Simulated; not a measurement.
# Zn3AsSe3, r2SCAN: a self-consistent calculation at fixed positions

Program: an electronic-structure code (development build), plane waves with its own PAW datasets. The cell is a known structure type with other elements put in, at an estimated volume. It was generated, and needn't be a real material.

## Input

Lengths are in Å, energies in eV and positions fractional. Keys for the starting density, mixing and convergence are left out.

```yaml
crystal:
  lattice:
    - [5.704348, 0.0, 0.0]
    - [-1.559885, 5.486922, 0.0]
    - [-1.559885, -2.065159, 5.08345]
  atoms:
    - { symbol: Zn, position: [0.9957, 0.9957, 0.6088] }
    - { symbol: Zn, position: [0.6088, 0.9957, 0.9957] }
    - { symbol: Zn, position: [0.9957, 0.6088, 0.9957] }
    - { symbol: As, position: [0.4458, 0.4458, 0.4458] }
    - { symbol: Se, position: [0.431, 0.431, 0.067] }
    - { symbol: Se, position: [0.067, 0.431, 0.431] }
    - { symbol: Se, position: [0.431, 0.067, 0.431] }
kpoints:
  mp_grid: { grid: [4, 4, 4], shift: [0.0, 0.0, 0.0] }
magnetization:
  spin_polarized: false
scf:
  occupations: { method: fermi_dirac, width: 0.0239 }
  lower_state_search: "off"
hamiltonian:
  pseudopotentials: { kind: paw }
  xc: r2scan
basis:
  ecutwfc: 500
```

## Result

- Free energy: -31272.3493 eV per cell, -4467.4785 eV per atom (its zero depends on the PAW datasets)
- Energy extrapolated to zero smearing: -31272.3416 eV per cell
- Valence electrons: 99
- k-points at the start of the run: 13
- Spin: not polarised

Electrons near each atom are the smooth valence density's integral over a sphere (radii in Å: Zn 1.40, As 1.40, Se 1.40). The spheres may overlap, only waves up to 11 Å⁻¹ are summed, and the values aren't ionic charges.

| Atom | Electrons |
|---|---|
| Zn 1 | 10.78 |
| Zn 2 | 10.78 |
| Zn 3 | 10.78 |
| As 4 | 14.96 |
| Se 5 | 15.23 |
| Se 6 | 15.23 |
| Se 7 | 15.23 |

Long-wave Fourier components of the smooth valence density, as its integral over the cell times exp(-iG·r), in electrons:

| h k l | d, Å | Re | Im |
|---|---|---|---|
| 0 0 1 | 5.083 | -11.7 | -14.3 |
| 1 0 0 | 5.083 | -11.7 | -14.3 |
| 0 1 0 | 5.083 | -11.7 | -14.3 |
| 0 1 -1 | 4.552 | 2.97 | 0.00 |
| 1 0 -1 | 4.552 | 2.97 | 0.00 |
| 1 -1 0 | 4.552 | 2.97 | 0.00 |
| 1 -1 1 | 3.391 | -5.94 | 3.42 |
| 1 -1 -1 | 3.391 | -5.94 | -3.42 |
| 1 1 -1 | 3.391 | -5.94 | 3.42 |
| 0 1 1 | 3.064 | -12.1 | 25.3 |
| 1 0 1 | 3.064 | -12.1 | 25.3 |
| 1 1 0 | 3.064 | -12.1 | 25.3 |
| 0 1 -2 | 2.719 | -14.8 | 0.74 |
| 0 2 -1 | 2.719 | -14.8 | -0.74 |

This state isn't known to be the ground state.
